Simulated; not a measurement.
# Pb3YNGeCa3, r2SCAN: a self-consistent calculation at fixed positions

Program: an electronic-structure code (development build), plane waves with its own PAW datasets. The cell is a stack of two films. It was generated, and needn't be a real material.

## Input

Lengths are in Å, energies in eV and positions fractional. Keys for the starting density, mixing and convergence are left out.

```yaml
crystal:
  lattice:
    - [4.6569, 0.03946, 0.009874]
    - [0.03946, 4.643237, -0.101507]
    - [0.020362, -0.209339, 10.065119]
  atoms:
    - { symbol: Pb, position: [0.509591, 0.648729, 0.142503] }
    - { symbol: Pb, position: [0.501883, 0.161392, 0.378962] }
    - { symbol: Pb, position: [0.987351, 0.10917, 0.123892] }
    - { symbol: "Y", position: [0.96921, 0.66133, 0.397886] }
    - { symbol: "N", position: [0.538321, 0.664422, 0.855976] }
    - { symbol: Ge, position: [0.071839, 0.196406, 0.608533] }
    - { symbol: Ca, position: [0.605973, 0.684175, 0.633913] }
    - { symbol: Ca, position: [0.108949, 0.725036, 0.876265] }
    - { symbol: Ca, position: [0.592154, 0.22077, 0.856574] }
kpoints:
  mp_grid: { grid: [4, 4, 2], shift: [0.5, 0.0, 0.5] }
magnetization:
  spin_polarized: false
scf:
  occupations: { method: cold, width: 0.0133 }
  lower_state_search: "off"
hamiltonian:
  pseudopotentials: { kind: paw }
  xc: r2scan
basis:
  ecutwfc: 500
```

## Result

- Free energy: -49778.7060 eV per cell, -5530.9673 eV per atom (its zero depends on the PAW datasets)
- Energy extrapolated to zero smearing: -49778.7057 eV per cell
- Valence electrons: 102
- k-points at the start of the run: 16
- Spin: not polarised

Electrons near each atom are the smooth valence density's integral over a sphere (radii in Å: Pb 1.40, Y 1.40, N 1.02, Ge 1.40, Ca 1.40). The spheres may overlap, only waves up to 11 Å⁻¹ are summed, and the values aren't ionic charges.

| Atom | Electrons |
|---|---|
| Pb 1 | 12.05 |
| Pb 2 | 12.12 |
| Pb 3 | 12.13 |
| Y 4 | 8.84 |
| N 5 | 4.92 |
| Ge 6 | 12.86 |
| Ca 7 | 8.61 |
| Ca 8 | 8.79 |
| Ca 9 | 8.72 |

Long-wave Fourier components of the smooth valence density, as its integral over the cell times exp(-iG·r), in electrons:

| h k l | d, Å | Re | Im |
|---|---|---|---|
| 0 0 1 | 10.058 | -1.28 | -1.36 |
| 0 0 2 | 5.029 | -0.55 | -2.80 |
| 1 0 0 | 4.656 | -3.02 | 2.95 |
| 0 1 0 | 4.640 | 2.23 | -1.14 |
| 0 1 -1 | 4.283 | -0.50 | 12.4 |
| 1 0 1 | 4.233 | -3.12 | 2.13 |
| 1 0 -1 | 4.218 | -5.35 | -1.06 |
| 0 1 1 | 4.146 | -2.25 | 5.37 |
| 0 1 -2 | 3.485 | 5.72 | 0.45 |
| 1 0 2 | 3.425 | 6.90 | -13.8 |
| 1 0 -2 | 3.409 | 8.93 | 9.39 |
| 0 0 3 | 3.353 | -9.48 | -0.14 |
| 0 1 2 | 3.340 | -2.14 | -5.33 |
| 1 1 0 | 3.315 | 6.98 | -9.30 |

This state isn't known to be the ground state.
